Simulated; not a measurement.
# Sm2Pd6, PBE +U: a self-consistent calculation at fixed positions

Program: an electronic-structure code (development build), plane waves with its own PAW datasets. The cell is a known structure type with other elements put in, at an estimated volume. It was generated, and needn't be a real material.

## Input

Lengths are in Å, energies in eV and positions fractional. Keys for the starting density, mixing and convergence are left out.

```yaml
crystal:
  lattice:
    - [6.1303224, 0.0, 0.0]
    - [0.0, 4.75897787, 0.0]
    - [0.0, 0.0, 4.85672582]
  atoms:
    - { symbol: Sm, position: [0.0, 0.0, 0.655] }
    - { symbol: Sm, position: [0.5, 0.5, 0.345] }
    - { symbol: Pd, position: [0.0, 0.5, 0.345] }
    - { symbol: Pd, position: [0.5, 0.0, 0.655] }
    - { symbol: Pd, position: [0.25, 0.0, 0.155] }
    - { symbol: Pd, position: [0.75, 0.0, 0.155] }
    - { symbol: Pd, position: [0.75, 0.5, 0.845] }
    - { symbol: Pd, position: [0.25, 0.5, 0.845] }
kpoints:
  mp_grid: { grid: [3, 4, 4], shift: [0.0, 0.0, 0.0] }
magnetization:
  spin_polarized: true
scf:
  occupations: { method: fermi_dirac }
hamiltonian:
  pseudopotentials: { kind: paw }
  xc: pbe
  hubbard: { projectors: atomic, sites: [{ species: Sm, l: f, u_eff: 2.94 }] }
basis:
  ecutwfc: 420
```

## Result

- Free energy: -58328.8648 eV per cell, -7291.1081 eV per atom (its zero depends on the PAW datasets)
- Energy extrapolated to zero smearing: -58328.7530 eV per cell
- Valence electrons: 140
- k-points at the start of the run: 26 (the crystal's symmetry wasn't imposed)
- Spin: collinear
- Total spin moment of the cell: about 10.9 μB

Electrons near each atom are the smooth valence density's integral over a sphere (radii in Å: Sm 1.40, Pd 1.40). The spheres may overlap, only waves up to 11 Å⁻¹ are summed, and the values aren't ionic charges. The spin moments are the program's own, from other spheres that don't overlap.

| Atom | Electrons | Spin moment, μB |
|---|---|---|
| Sm 1 | 13.90 | 5.31 |
| Sm 2 | 13.90 | 5.31 |
| Pd 3 | 17.33 | -0.02 |
| Pd 4 | 17.33 | -0.02 |
| Pd 5 | 17.33 | -0.02 |
| Pd 6 | 17.33 | -0.02 |
| Pd 7 | 17.33 | -0.02 |
| Pd 8 | 17.33 | -0.02 |

Long-wave Fourier components of the smooth valence density, as its integral over the cell times exp(-iG·r), in electrons:

| h k l | d, Å | Re | Im |
|---|---|---|---|
| 0 0 1 | 4.857 | 3.26 | 0.00 |
| 1 0 1 | 3.807 | 0.00 | -5.03 |
| 1 0 -1 | 3.807 | 0.00 | 5.04 |
| 1 1 0 | 3.759 | -6.10 | 0.00 |
| 1 -1 0 | 3.759 | -6.10 | 0.00 |
| 0 1 1 | 3.399 | 0.00 | -5.10 |
| 0 1 -1 | 3.399 | 0.00 | 5.10 |
| 2 0 0 | 3.065 | -5.92 | 0.00 |
| 1 1 1 | 2.973 | 3.36 | 0.00 |
| 1 1 -1 | 2.973 | 3.37 | 0.00 |
| 1 -1 1 | 2.973 | 3.36 | 0.00 |
| 1 -1 -1 | 2.973 | 3.37 | 0.00 |
| 2 0 1 | 2.592 | -42.8 | 0.00 |
| 2 0 -1 | 2.592 | -42.8 | 0.00 |

This state isn't known to be the ground state. An open f shell has many self-consistent states, and a run often ends in a higher one.
